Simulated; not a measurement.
# Se4Ni2Mg, a composed functional: a self-consistent calculation at fixed positions

Program: an electronic-structure code (development build), plane waves with its own PAW datasets. The cell is a known structure type with other elements put in, then strained and with its atoms displaced. It was generated, and needn't be a real material.

## Input

Lengths are in Å, energies in eV and positions fractional. Keys for the starting density, mixing and convergence are left out.

```yaml
crystal:
  lattice:
    - [0.027355, 5.318666, 0.0586]
    - [5.700584, 0.027355, -0.163882]
    - [3.017065, 2.618268, -5.270658]
  atoms:
    - { symbol: Se, position: [0.394014, 0.354052, 0.758699] }
    - { symbol: Se, position: [0.574778, 0.070913, 0.274124] }
    - { symbol: Se, position: [0.94343, 0.9139, 0.703876] }
    - { symbol: Se, position: [0.130612, 0.613294, 0.210625] }
    - { symbol: Ni, position: [0.717993, 0.309723, 0.476801] }
    - { symbol: Ni, position: [0.449001, 0.564383, 0.956321] }
    - { symbol: Mg, position: [0.98469, 0.964648, 0.045613] }
kpoints:
  mp_grid: { grid: [2, 2, 2], shift: [0, 0, 0] }
magnetization:
  spin_polarized: false
scf:
  occupations: { method: methfessel_paxton, width: 0.0188 }
hamiltonian:
  pseudopotentials: { kind: paw }
  xc: { exchange: pbe, correlation: pbe, exx: { coeff: 0.189 } }
basis:
  ecutwfc: 420
```

## Result

The hybrid ran on the mesh above. Its free energy and density were then corrected to a 4×4×4 mesh, by adding the change that a PBE run showed between the two meshes.

- Free energy: -35479.0896 eV per cell, -5068.4414 eV per atom (its zero depends on the PAW datasets)
- Valence electrons: 110
- k-points at the start of the run: 8
- Spin: not polarised

Electrons near each atom are the smooth valence density's integral over a sphere (radii in Å: Se 1.40, Ni 1.38, Mg 1.40). The spheres may overlap, only waves up to 11 Å⁻¹ are summed, and the values aren't ionic charges.

| Atom | Electrons |
|---|---|
| Se 1 | 15.26 |
| Se 2 | 14.87 |
| Se 3 | 14.84 |
| Se 4 | 15.61 |
| Ni 5 | 17.78 |
| Ni 6 | 17.91 |
| Mg 7 | 9.71 |

Long-wave Fourier components of the smooth valence density, as its integral over the cell times exp(-iG·r), in electrons:

| h k l | d, Å | Re | Im |
|---|---|---|---|
| 0 0 1 | 5.210 | 5.91 | -0.44 |
| 0 1 1 | 5.123 | -5.12 | 18.5 |
| 0 1 0 | 4.878 | -6.92 | -7.48 |
| 1 0 0 | 4.779 | -10.7 | 3.99 |
| 1 0 1 | 4.695 | 0.60 | -25.9 |
| 1 1 1 | 3.907 | 6.53 | 18.4 |
| 1 -1 0 | 3.865 | 5.83 | -2.93 |
| 1 -1 -1 | 3.190 | 22.5 | -29.7 |
| 1 1 2 | 3.162 | 40.7 | -36.5 |
| 1 1 0 | 3.091 | 33.7 | 38.3 |
| 0 1 2 | 3.045 | -2.48 | -14.7 |
| 1 -1 1 | 3.025 | 26.7 | 60.5 |
| 1 0 -1 | 2.938 | -6.39 | -19.1 |
| 0 1 -1 | 2.891 | -9.33 | 23.1 |

This state isn't known to be the ground state.
